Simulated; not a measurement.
# Sb2Co2, r2SCAN with spin-orbit coupling: a self-consistent calculation at fixed positions

Program: an electronic-structure code (development build), plane waves with its own PAW datasets. The cell is strained, with displaced atoms. It was generated, and needn't be a real material.

## Input

Lengths are in Å, energies in eV and positions fractional. Keys for the starting density, mixing and convergence are left out.

```yaml
crystal:
  lattice:
    - [3.937096, 0.002311, -0.048305]
    - [-1.966547, 3.318609, -0.035131]
    - [-0.06406, -0.090782, 5.039935]
  atoms:
    - { symbol: Sb, position: [0.356063, 0.697016, 0.225582] }
    - { symbol: Sb, position: [0.617276, 0.286432, 0.78099] }
    - { symbol: Co, position: [0.011687, 0.004749, 0.002907] }
    - { symbol: Co, position: [0.012513, 0.019549, 0.501316] }
kpoints:
  mp_grid: { grid: [5, 5, 4], shift: [0.0, 0.0, 0.0] }
magnetization:
  noncollinear: true
  spin_orbit: true
scf:
  occupations: { method: fermi_dirac }
hamiltonian:
  pseudopotentials: { kind: paw_fr }
  xc: r2scan
basis:
  ecutwfc: 500
```

## Result

- Free energy: -23236.5860 eV per cell, -5809.1465 eV per atom (its zero depends on the PAW datasets)
- Energy extrapolated to zero smearing: -23236.5398 eV per cell
- Valence electrons: 64
- k-points at the start of the run: 51
- Spin: spinor wavefunctions, with every site's spin moment under 0.01 μB

Electrons near each atom are the smooth valence density's integral over a sphere (radii in Å: Sb 1.40, Co 1.39). The spheres may overlap, only waves up to 11 Å⁻¹ are summed, and the values aren't ionic charges.

| Atom | Electrons |
|---|---|
| Sb 1 | 13.36 |
| Sb 2 | 13.36 |
| Co 3 | 17.32 |
| Co 4 | 16.90 |

Long-wave Fourier components of the smooth valence density, as the integral over the cell of the density times exp(-iG·r), in electrons:

| h k l | d, Å | Re | Im |
|---|---|---|---|
| 0 0 1 | 5.036 | 4.18 | -0.24 |
| 1 0 0 | 3.386 | 13.6 | -3.18 |
| 1 -1 0 | 3.385 | 16.8 | -0.32 |
| 0 1 0 | 3.318 | 21.2 | -2.32 |
| 1 0 -1 | 2.863 | 10.2 | 1.25 |
| 0 1 -1 | 2.818 | -16.6 | 0.05 |
| 1 -1 -1 | 2.813 | -15.6 | -1.78 |
| 1 -1 1 | 2.805 | 12.7 | -1.07 |
| 1 0 1 | 2.760 | -13.7 | -0.93 |
| 0 1 1 | 2.726 | 14.8 | 1.46 |
| 0 0 2 | 2.518 | 8.63 | -0.02 |
| 1 0 -2 | 2.060 | 30.3 | 0.35 |
| 0 1 -2 | 2.042 | 18.6 | -1.05 |
| 1 -1 -2 | 2.023 | 21.5 | 0.67 |

A later search on this cell and these settings reached a lower state, so the state above isn't the ground state.
